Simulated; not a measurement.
# Sn, r2SCAN: a self-consistent calculation at fixed positions

Program: an electronic-structure code (development build), plane waves with its own PAW datasets. The system is an isolated atom, molecule or cluster in a periodic box.

## Input

Lengths are in Å, energies in eV and positions fractional. Keys for the starting density, mixing and convergence are left out.

```yaml
crystal:
  lattice:
    - [10.854025, 0.0, 0.0]
    - [0.0, 11.233989, 0.0]
    - [0.0, 0.0, 10.574759]
  atoms:
    - { symbol: Sn, position: [0.733615, 0.310374, 0.183612] }
kpoints:
  mp_grid: { grid: [1, 1, 1], shift: [0.0, 0.0, 0.0] }
magnetization:
  spin_polarized: false
scf:
  occupations: { method: fermi_dirac }
  lower_state_search: "off"
hamiltonian:
  pseudopotentials: { kind: paw }
  xc: r2scan
basis:
  ecutwfc: 500
```

## Result

- Free energy: -6034.6853 eV per cell, -6034.6853 eV per atom (its zero depends on the PAW datasets)
- Energy extrapolated to zero smearing: -6034.4944 eV per cell
- Valence electrons: 14
- k-points at the start of the run: 1
- Spin: not polarised

Electrons near each atom are the smooth valence density's integral over a sphere (radii in Å: Sn 1.40). The spheres may overlap, only waves up to 11 Å⁻¹ are summed, and the values aren't ionic charges.

| Atom | Electrons |
|---|---|
| Sn 1 | 11.95 |

Long-wave Fourier components of the smooth valence density, as its integral over the cell times exp(-iG·r), in electrons:

| h k l | d, Å | Re | Im |
|---|---|---|---|
| 0 1 0 | 11.234 | -4.92 | -12.3 |
| 1 0 0 | 10.854 | -1.36 | 13.2 |
| 0 0 1 | 10.575 | 5.35 | -12.1 |
| 1 1 0 | 7.806 | 12.1 | -3.44 |
| 1 -1 0 | 7.806 | -11.2 | -5.85 |
| 0 1 1 | 7.700 | -12.6 | -0.47 |
| 0 1 -1 | 7.700 | 8.79 | -8.99 |
| 1 0 1 | 7.574 | 10.9 | 6.23 |
| 1 0 -1 | 7.574 | -11.9 | 3.87 |
| 1 1 1 | 6.280 | 1.68 | -11.8 |
| 1 1 -1 | 6.280 | 7.65 | 9.20 |
| 1 -1 1 | 6.280 | -9.37 | 7.45 |
| 1 -1 -1 | 6.280 | 0.78 | -11.9 |
| 0 2 0 | 5.617 | -8.39 | 7.95 |

This state isn't known to be the ground state.
